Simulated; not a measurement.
# Cs2SSe5Tb2Zn2, a composed functional: a self-consistent calculation at fixed positions

Program: an electronic-structure code (development build), plane waves with its own PAW datasets. The cell is a crystal's, with a point defect. It was generated, and needn't be a real material.

## Input

Lengths are in Å, energies in eV and positions fractional. Keys for the starting density, mixing and convergence are left out.

```yaml
crystal:
  lattice:
    - [4.168998, -0.004421, -0.006059]
    - [2.092903, -7.815965, 0.041908]
    - [0.016001, 0.062422, -10.822368]
  atoms:
    - { symbol: Cs, position: [0.745618, 0.515069, 0.754162] }
    - { symbol: Cs, position: [0.250337, 0.4891, 0.25594] }
    - { symbol: S, position: [0.054948, 0.891082, 0.74516] }
    - { symbol: Se, position: [0.95901, 0.110694, 0.247794] }
    - { symbol: Tb, position: [0.985245, 0.009465, 0.001979] }
    - { symbol: Tb, position: [0.979185, 0.991643, 0.504809] }
    - { symbol: Se, position: [0.389343, 0.243541, 0.939904] }
    - { symbol: Se, position: [0.626785, 0.758487, 0.43463] }
    - { symbol: Se, position: [0.620323, 0.753391, 0.061595] }
    - { symbol: Se, position: [0.38904, 0.241931, 0.554633] }
    - { symbol: Zn, position: [0.465474, 0.083165, 0.746853] }
    - { symbol: Zn, position: [0.542446, 0.921537, 0.242613] }
kpoints:
  mp_grid: { grid: [5, 3, 2], shift: [0.5, 0.5, 0.5] }
magnetization:
  spin_polarized: false
scf:
  occupations: { method: fermi_dirac, width: 0.0151 }
  lower_state_search: standard
hamiltonian:
  pseudopotentials: { kind: paw }
  xc: { exchange: r2scan, correlation: pbe }
total_charge: -2
basis:
  ecutwfc: 500
```

## Result

- Free energy: -66217.7783 eV per cell, -5518.1482 eV per atom (its zero depends on the PAW datasets)
- Energy extrapolated to zero smearing: -66217.7670 eV per cell
- Valence electrons: 168
- k-points at the start of the run: 15
- Spin: not polarised

Electrons near each atom are the smooth valence density's integral over a sphere (radii in Å: Cs 1.40, S 1.32, Se 1.40, Tb 1.40, Zn 1.40). The spheres may overlap, only waves up to 11 Å⁻¹ are summed, and the values aren't ionic charges.

| Atom | Electrons |
|---|---|
| Cs 1 | 6.72 |
| Cs 2 | 6.73 |
| S 3 | 5.43 |
| Se 4 | 15.26 |
| Tb 5 | 16.89 |
| Tb 6 | 16.91 |
| Se 7 | 15.25 |
| Se 8 | 15.25 |
| Se 9 | 15.23 |
| Se 10 | 15.22 |
| Zn 11 | 11.32 |
| Zn 12 | 11.44 |

Long-wave Fourier components of the smooth valence density, as its integral over the cell times exp(-iG·r), in electrons:

| h k l | d, Å | Re | Im |
|---|---|---|---|
| 0 0 1 | 10.822 | 0.22 | -10.6 |
| 0 1 0 | 7.813 | 57.7 | -6.42 |
| 0 1 -1 | 6.370 | -18.7 | 5.68 |
| 0 1 1 | 6.300 | 18.3 | -8.41 |
| 0 0 2 | 5.411 | 20.6 | -1.48 |
| 0 1 -2 | 4.473 | 9.94 | 7.80 |
| 0 1 2 | 4.425 | 10.7 | 1.16 |
| 1 1 0 | 4.030 | -12.2 | 0.94 |
| 1 0 0 | 4.026 | -13.0 | 7.08 |
| 0 2 0 | 3.907 | -1.31 | -9.85 |
| 1 0 1 | 3.780 | 12.3 | -8.59 |
| 1 1 -1 | 3.777 | 16.8 | 3.04 |
| 1 1 1 | 3.777 | -15.3 | -9.56 |
| 1 0 -1 | 3.766 | -13.1 | 8.28 |

This state isn't known to be the ground state.
